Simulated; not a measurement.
# O3Ge2Cs2, PBE: a self-consistent calculation at fixed positions

Program: an electronic-structure code (development build), plane waves with its own PAW datasets. The cell is a known structure type with other elements put in, then strained and with its atoms displaced. It was generated, and needn't be a real material.

## Input

Lengths are in Å, energies in eV and positions fractional. Keys for the starting density, mixing and convergence are left out.

```yaml
crystal:
  lattice:
    - [2.901235, 5.086638, 0.050534]
    - [-2.982117, 5.133335, 0.029249]
    - [0.044565, -3.368556, 4.848697]
  atoms:
    - { symbol: O, position: [0.039633, 0.035074, 0.508505] }
    - { symbol: O, position: [0.497321, 0.018641, 0.464612] }
    - { symbol: O, position: [0.977335, 0.462829, 0.451123] }
    - { symbol: Ge, position: [0.203622, 0.223854, 0.695716] }
    - { symbol: Ge, position: [0.771219, 0.765161, 0.307851] }
    - { symbol: Cs, position: [0.03329, 0.983745, 0.999431] }
    - { symbol: Cs, position: [0.504842, 0.479916, 0.478594] }
kpoints:
  mp_grid: { grid: [4, 4, 4], shift: [0.0, 0.5, 0.0] }
magnetization:
  spin_polarized: false
scf:
  occupations: { method: fermi_dirac }
  lower_state_search: "off"
hamiltonian:
  pseudopotentials: { kind: paw }
  xc: pbe
basis:
  ecutwfc: 420
```

## Result

- Free energy: -21633.2066 eV per cell, -3090.4581 eV per atom (its zero depends on the PAW datasets)
- Energy extrapolated to zero smearing: -21633.2066 eV per cell
- Valence electrons: 64
- k-points at the start of the run: 32
- Spin: not polarised

Electrons near each atom are the smooth valence density's integral over a sphere (radii in Å: O 0.95, Ge 1.40, Cs 1.40). The spheres may overlap, only waves up to 11 Å⁻¹ are summed, and the values aren't ionic charges.

| Atom | Electrons |
|---|---|
| O 1 | 6.00 |
| O 2 | 5.68 |
| O 3 | 5.67 |
| Ge 4 | 14.54 |
| Ge 5 | 13.26 |
| Cs 6 | 6.74 |
| Cs 7 | 6.75 |

Long-wave Fourier components of the smooth valence density, as its integral over the cell times exp(-iG·r), in electrons:

| h k l | d, Å | Re | Im |
|---|---|---|---|
| 0 0 1 | 4.875 | -24.0 | -3.25 |
| 0 1 0 | 4.846 | 8.43 | -3.17 |
| 1 0 0 | 4.806 | 10.0 | -1.31 |
| 1 1 -1 | 4.800 | 5.82 | 0.50 |
| 1 1 0 | 4.219 | -16.6 | -6.14 |
| 0 1 -1 | 4.199 | -16.8 | 1.69 |
| 1 0 -1 | 4.135 | -17.5 | -2.99 |
| 1 0 1 | 2.984 | 18.1 | 1.20 |
| 0 1 1 | 2.980 | 17.8 | 4.50 |
| 1 2 -1 | 2.968 | 20.8 | 2.57 |
| 1 1 -2 | 2.951 | 19.4 | 3.31 |
| 1 -1 0 | 2.941 | 20.2 | -0.82 |
| 2 1 -1 | 2.927 | 20.3 | 7.64 |
| 1 1 1 | 2.556 | 14.2 | 5.65 |

This state isn't known to be the ground state.
